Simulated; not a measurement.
# Rb2P8Au2, a composed functional: a self-consistent calculation at fixed positions

Program: an electronic-structure code (development build), plane waves with its own PAW datasets. The cell is a known structure type with other elements put in, at an estimated volume. It was generated, and needn't be a real material.

## Input

Lengths are in Å, energies in eV and positions fractional. Keys for the starting density, mixing and convergence are left out.

```yaml
crystal:
  lattice:
    - [0.0, 6.64986, 0.0]
    - [6.64986, 0.0, 0.0]
    - [3.32493, 3.32493, -6.375472]
  atoms:
    - { symbol: Rb, position: [0.25, 0.25, 0.5] }
    - { symbol: Rb, position: [0.75, 0.75, 0.5] }
    - { symbol: P, position: [0.781, 0.281, 0.762] }
    - { symbol: P, position: [0.281, 0.457, 0.762] }
    - { symbol: P, position: [0.457, 0.957, 0.762] }
    - { symbol: P, position: [0.957, 0.781, 0.762] }
    - { symbol: P, position: [0.719, 0.543, 0.238] }
    - { symbol: P, position: [0.219, 0.719, 0.238] }
    - { symbol: P, position: [0.043, 0.219, 0.238] }
    - { symbol: P, position: [0.543, 0.043, 0.238] }
    - { symbol: Au, position: [0.5, 0.0, 0.0] }
    - { symbol: Au, position: [0.0, 0.5, 0.0] }
kpoints:
  mp_grid: { grid: [3, 3, 3], shift: [0.0, 0.0, 0.5] }
magnetization:
  spin_polarized: false
scf:
  occupations: { method: fermi_dirac }
  lower_state_search: "off"
hamiltonian:
  pseudopotentials: { kind: paw }
  xc: { exchange: rpbe, correlation: pbe }
basis:
  ecutwfc: 420
```

## Result

- Free energy: -38930.3084 eV per cell, -3244.1924 eV per atom (its zero depends on the PAW datasets)
- Energy extrapolated to zero smearing: -38930.1337 eV per cell
- Valence electrons: 96
- k-points at the start of the run: 6
- Spin: not polarised

Electrons near each atom are the smooth valence density's integral over a sphere (radii in Å: Rb 1.40, P 1.39, Au 1.40). The spheres may overlap, only waves up to 11 Å⁻¹ are summed, and the values aren't ionic charges.

| Atom | Electrons |
|---|---|
| Rb 1 | 7.64 |
| Rb 2 | 7.64 |
| P 3 | 4.48 |
| P 4 | 4.48 |
| P 5 | 4.48 |
| P 6 | 4.48 |
| P 7 | 4.48 |
| P 8 | 4.48 |
| P 9 | 4.48 |
| P 10 | 4.48 |
| Au 11 | 18.78 |
| Au 12 | 18.78 |

Long-wave Fourier components of the smooth valence density, as its integral over the cell times exp(-iG·r), in electrons:

| h k l | d, Å | Re | Im |
|---|---|---|---|
| 0 0 1 | 6.375 | 21.3 | 0.00 |
| 1 1 1 | 4.702 | -25.1 | 0.00 |
| 1 -1 0 | 4.702 | -25.1 | 0.00 |
| 1 1 0 | 3.784 | -38.6 | 0.00 |
| 1 1 2 | 3.784 | -38.6 | 0.00 |
| 1 -1 1 | 3.784 | -38.6 | 0.00 |
| 1 -1 -1 | 3.784 | -38.6 | 0.00 |
| 0 2 1 | 3.325 | 27.2 | 0.00 |
| 2 0 1 | 3.325 | 27.2 | 0.00 |
| 0 0 2 | 3.188 | 18.1 | 0.00 |
| 0 2 0 | 2.948 | 14.4 | 0.00 |
| 0 2 2 | 2.948 | 14.4 | 0.00 |
| 2 0 0 | 2.948 | 14.4 | 0.00 |
| 2 0 2 | 2.948 | 14.4 | 0.00 |

This state isn't known to be the ground state.
